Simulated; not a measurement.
# Ta5S8, PBEsol: a self-consistent calculation at fixed positions

Program: an electronic-structure code (development build), plane waves with its own PAW datasets. The cell is a known structure type with other elements put in, then strained and with its atoms displaced. It was generated, and needn't be a real material.

## Input

Lengths are in Å, energies in eV and positions fractional. Keys for the starting density, mixing and convergence are left out.

```yaml
crystal:
  lattice:
    - [0.122463, 4.693685, 4.484831]
    - [5.195552, -0.130767, 4.738061]
    - [4.995938, 4.747301, 0.068847]
  atoms:
    - { symbol: Ta, position: [0.611106, 0.592781, 0.597378] }
    - { symbol: Ta, position: [0.16759, 0.609345, 0.608617] }
    - { symbol: Ta, position: [0.594387, 0.599422, 0.202136] }
    - { symbol: Ta, position: [0.623984, 0.169436, 0.593297] }
    - { symbol: S, position: [0.91326, 0.862728, 0.845827] }
    - { symbol: S, position: [0.425973, 0.863171, 0.88346] }
    - { symbol: S, position: [0.844219, 0.853265, 0.403481] }
    - { symbol: S, position: [0.862892, 0.396342, 0.883186] }
    - { symbol: S, position: [0.33075, 0.386573, 0.359846] }
    - { symbol: S, position: [0.910277, 0.37301, 0.38677] }
    - { symbol: S, position: [0.355884, 0.370035, 0.892071] }
    - { symbol: S, position: [0.341605, 0.885167, 0.398387] }
    - { symbol: Ta, position: [0.012007, 0.029055, 0.976593] }
kpoints:
  mp_grid: { grid: [4, 3, 4], shift: [0.0, 0.0, 0.5] }
magnetization:
  spin_polarized: false
scf:
  occupations: { method: fermi_dirac, width: 0.0115 }
  lower_state_search: "off"
hamiltonian:
  pseudopotentials: { kind: paw }
  xc: pbesol
basis:
  ecutwfc: 420
```

## Result

- Free energy: -56119.2357 eV per cell, -4316.8643 eV per atom (its zero depends on the PAW datasets)
- Energy extrapolated to zero smearing: -56119.2334 eV per cell
- Valence electrons: 113
- k-points at the start of the run: 24
- Spin: not polarised

Electrons near each atom are the smooth valence density's integral over a sphere (radii in Å: Ta 1.40, S 1.32). The spheres may overlap, only waves up to 11 Å⁻¹ are summed, and the values aren't ionic charges.

| Atom | Electrons |
|---|---|
| Ta 1 | 12.06 |
| Ta 2 | 12.07 |
| Ta 3 | 11.78 |
| Ta 4 | 11.56 |
| S 5 | 5.68 |
| S 6 | 5.78 |
| S 7 | 5.73 |
| S 8 | 5.87 |
| S 9 | 5.63 |
| S 10 | 5.84 |
| S 11 | 5.75 |
| S 12 | 5.88 |
| Ta 13 | 11.75 |

Long-wave Fourier components of the smooth valence density, as its integral over the cell times exp(-iG·r), in electrons:

| h k l | d, Å | Re | Im |
|---|---|---|---|
| 0 1 0 | 5.755 | -11.6 | 8.79 |
| 1 1 1 | 5.544 | -9.89 | -10.0 |
| 0 0 1 | 5.450 | -12.9 | 10.6 |
| 1 0 0 | 5.356 | -6.89 | 8.26 |
| 0 1 1 | 5.025 | 16.3 | -0.01 |
| 1 0 1 | 4.783 | 14.2 | 0.92 |
| 1 1 0 | 4.567 | 15.6 | -2.09 |
| 1 2 1 | 3.498 | 9.40 | -4.34 |
| 1 -1 0 | 3.488 | 8.42 | 1.75 |
| 1 1 2 | 3.441 | 10.3 | -3.47 |
| 0 1 -1 | 3.369 | 9.57 | -4.92 |
| 1 0 -1 | 3.273 | 8.89 | -5.42 |
| 2 1 1 | 3.241 | 9.56 | 1.46 |
| 0 2 1 | 3.073 | 11.1 | 9.41 |

This state isn't known to be the ground state.
